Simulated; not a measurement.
# SnSC2H8, PBE: a self-consistent calculation at fixed positions

Program: an electronic-structure code (development build), plane waves with its own PAW datasets. The system is an isolated atom, molecule or cluster in a periodic box.

## Input

Lengths are in Å, energies in eV and positions fractional. Keys for the starting density, mixing and convergence are left out.

```yaml
crystal:
  lattice:
    - [15.968812, 0.0, 0.0]
    - [0.0, 15.9202, 0.0]
    - [0.0, 0.0, 14.2852]
  atoms:
    - { symbol: Sn, position: [0.415276502, 0.554123725, 0.462355997] }
    - { symbol: S, position: [0.465944167, 0.486904144, 0.604329479] }
    - { symbol: C, position: [0.524008479, 0.404432046, 0.546012472] }
    - { symbol: C, position: [0.608759331, 0.440803717, 0.513513717] }
    - { symbol: H, position: [0.358387969, 0.488916406, 0.395670521] }
    - { symbol: H, position: [0.353954472, 0.644964716, 0.492326873] }
    - { symbol: H, position: [0.496879317, 0.591824384, 0.399221332] }
    - { symbol: H, position: [0.492704969, 0.378482182, 0.490037517] }
    - { symbol: H, position: [0.536168465, 0.355035284, 0.597040617] }
    - { symbol: H, position: [0.641013201, 0.47196496, 0.567910276] }
    - { symbol: H, position: [0.59459526, 0.480237839, 0.456544043] }
    - { symbol: H, position: [0.646045528, 0.388672113, 0.485786887] }
kpoints:
  mp_grid: { grid: [1, 1, 1], shift: [0.0, 0.0, 0.0] }
magnetization:
  spin_polarized: false
scf:
  occupations: { method: fermi_dirac }
  lower_state_search: "off"
hamiltonian:
  pseudopotentials: { kind: paw }
  xc: pbe
basis:
  ecutwfc: 420
```

## Result

- Free energy: -7555.0699 eV per cell, -629.5892 eV per atom (its zero depends on the PAW datasets)
- Energy extrapolated to zero smearing: -7555.0699 eV per cell
- Valence electrons: 36
- k-points at the start of the run: 1
- Spin: not polarised

Electrons near each atom are the smooth valence density's integral over a sphere (radii in Å: Sn 1.40, S 1.32, C 1.06, H 0.66). The spheres may overlap, only waves up to 11 Å⁻¹ are summed, and the values aren't ionic charges.

| Atom | Electrons |
|---|---|
| Sn 1 | 12.53 |
| S 2 | 5.50 |
| C 3 | 4.58 |
| C 4 | 4.69 |
| H 5 | 0.67 |
| H 6 | 0.62 |
| H 7 | 0.67 |
| H 8 | 0.96 |
| H 9 | 0.88 |
| H 10 | 0.92 |
| H 11 | 0.93 |
| H 12 | 0.87 |

Long-wave Fourier components of the smooth valence density, as its integral over the cell times exp(-iG·r), in electrons:

| h k l | d, Å | Re | Im |
|---|---|---|---|
| 1 0 0 | 15.969 | -30.6 | -4.44 |
| 0 1 0 | 15.920 | -32.0 | -0.65 |
| 0 0 1 | 14.285 | -32.5 | 1.21 |
| 1 1 0 | 11.274 | 31.9 | 4.97 |
| 1 -1 0 | 11.274 | 22.4 | 3.29 |
| 1 0 1 | 10.647 | 25.6 | 2.25 |
| 1 0 -1 | 10.647 | 29.4 | 5.40 |
| 0 1 1 | 10.632 | 31.6 | -0.53 |
| 0 1 -1 | 10.632 | 26.1 | 1.57 |
| 1 1 1 | 8.850 | -29.7 | -3.20 |
| 1 1 -1 | 8.850 | -28.1 | -5.30 |
| 1 -1 1 | 8.850 | -15.7 | -1.09 |
| 1 -1 -1 | 8.850 | -24.0 | -4.53 |
| 2 0 0 | 7.984 | 17.5 | 7.49 |

This state isn't known to be the ground state.
